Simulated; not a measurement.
# I3CsGe, PBE: a self-consistent calculation at fixed positions

Program: an electronic-structure code (development build), plane waves with its own PAW datasets. The cell matches entry 4123710 of the Crystallography Open Database, at 1.018 times its volume per atom.

## Input

Lengths are in Å, energies in eV and positions fractional. Keys for the starting density, mixing and convergence are left out.

```yaml
crystal:
  lattice:
    - [4.203434, 2.426849, 3.557193]
    - [-4.203434, 2.426849, 3.557193]
    - [0.0, -4.853708, 3.557193]
  atoms:
    - { symbol: I, position: [0.50693, 0.99874, 0.50693] }
    - { symbol: I, position: [0.50693, 0.50693, 0.99874] }
    - { symbol: I, position: [0.99874, 0.50693, 0.50693] }
    - { symbol: Cs, position: [0.01, 0.01, 0.01] }
    - { symbol: Ge, position: [0.53943, 0.53943, 0.53943] }
kpoints:
  mp_grid: { grid: [3, 3, 3], shift: [0.5, 0.5, 0.5] }
magnetization:
  spin_polarized: false
scf:
  occupations: { method: fermi_dirac }
  lower_state_search: "off"
hamiltonian:
  pseudopotentials: { kind: paw }
  xc: pbe
basis:
  ecutwfc: 420
```

## Result

- Free energy: -32508.5653 eV per cell, -6501.7131 eV per atom (its zero depends on the PAW datasets)
- Energy extrapolated to zero smearing: -32508.5646 eV per cell
- Valence electrons: 74
- k-points at the start of the run: 6
- Spin: not polarised

Electrons near each atom are the smooth valence density's integral over a sphere (radii in Å: I 1.40, Cs 1.40, Ge 1.40). The spheres may overlap, only waves up to 11 Å⁻¹ are summed, and the values aren't ionic charges.

| Atom | Electrons |
|---|---|
| I 1 | 15.10 |
| I 2 | 15.10 |
| I 3 | 15.10 |
| Cs 4 | 6.65 |
| Ge 5 | 12.54 |

Long-wave Fourier components of the smooth valence density, as its integral over the cell times exp(-iG·r), in electrons:

| h k l | d, Å | Re | Im |
|---|---|---|---|
| 0 0 1 | 6.014 | -20.2 | 4.02 |
| 0 1 0 | 6.014 | -20.2 | 4.02 |
| 1 0 0 | 6.014 | -20.2 | 4.02 |
| 1 0 1 | 4.304 | 1.85 | -6.18 |
| 1 1 0 | 4.304 | 1.85 | -6.18 |
| 0 1 1 | 4.304 | 1.85 | -6.18 |
| 0 1 -1 | 4.203 | 3.23 | 0.00 |
| 1 0 -1 | 4.203 | 3.23 | 0.00 |
| 1 -1 0 | 4.203 | 3.23 | 0.00 |
| 1 1 1 | 3.557 | 30.8 | 3.58 |
| 1 1 -1 | 3.445 | 27.7 | 1.39 |
| 1 -1 1 | 3.445 | 27.7 | 1.39 |
| 1 -1 -1 | 3.445 | 27.7 | -1.39 |
| 0 0 2 | 3.007 | 41.7 | -6.49 |

This state isn't known to be the ground state.
